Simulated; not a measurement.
# Cu2N2, PBE with on-site exact exchange: a self-consistent calculation at fixed positions

Program: an electronic-structure code (development build), plane waves with its own PAW datasets. The cell is a known structure type with other elements put in, at an estimated volume. It was generated, and needn't be a real material.

## Input

Lengths are in Å, energies in eV and positions fractional. Keys for the starting density, mixing and convergence are left out.

```yaml
crystal:
  lattice:
    - [2.96572098, 0.0, 0.0]
    - [-1.48286049, 2.56839352, 0.0]
    - [0.0, 0.0, 4.83131567]
  atoms:
    - { symbol: Cu, position: [0.6667, 0.3333, 0.0] }
    - { symbol: Cu, position: [0.3334, 0.6667, 0.5] }
    - { symbol: "N", position: [0.6667, 0.3333, 0.377] }
    - { symbol: "N", position: [0.3334, 0.6667, 0.877] }
kpoints:
  mp_grid: { grid: [7, 7, 4], shift: [0.0, 0.0, 0.5] }
magnetization:
  spin_polarized: true
scf:
  occupations: { method: fermi_dirac }
hamiltonian:
  pseudopotentials: { kind: paw }
  xc: pbe
  hubbard:
    projectors: all-electron-ortho-atomic
    sites: [{ species: Cu, l: d, exx: { coeff: 0.21 } }]
basis:
  ecutwfc: 420
```

## Result

- Free energy: -13992.8487 eV per cell, -3498.2122 eV per atom (its zero depends on the PAW datasets)
- Energy extrapolated to zero smearing: -13992.7965 eV per cell
- Valence electrons: 48
- k-points at the start of the run: 32
- Spin: collinear, with every site's spin moment under 0.01 μB

Electrons near each atom are the smooth valence density's integral over a sphere (radii in Å: Cu 1.40, N 1.02). The spheres may overlap, only waves up to 11 Å⁻¹ are summed, and the values aren't ionic charges.

| Atom | Electrons |
|---|---|
| Cu 1 | 20.18 |
| Cu 2 | 20.18 |
| N 3 | 5.10 |
| N 4 | 5.10 |

Long-wave Fourier components of the smooth valence density, as its integral over the cell times exp(-iG·r), in electrons:

| h k l | d, Å | Re | Im |
|---|---|---|---|
| 0 1 0 | 2.568 | -16.3 | 0.00 |
| 1 0 0 | 2.568 | -16.3 | 0.01 |
| 1 -1 0 | 2.568 | -16.3 | 0.01 |
| 0 0 2 | 2.416 | 25.9 | 5.47 |
| 0 1 1 | 2.268 | -3.03 | -18.4 |
| 0 1 -1 | 2.268 | 3.03 | -18.4 |
| 1 0 1 | 2.268 | 3.04 | 18.4 |
| 1 0 -1 | 2.268 | -3.03 | 18.4 |
| 1 -1 1 | 2.268 | -3.04 | -18.4 |
| 1 -1 -1 | 2.268 | 3.03 | -18.4 |
| 0 1 2 | 1.760 | -10.2 | -1.57 |
| 0 1 -2 | 1.760 | -10.2 | 1.57 |
| 1 0 2 | 1.760 | -10.2 | -1.57 |
| 1 0 -2 | 1.760 | -10.2 | 1.58 |

This state isn't known to be the ground state.
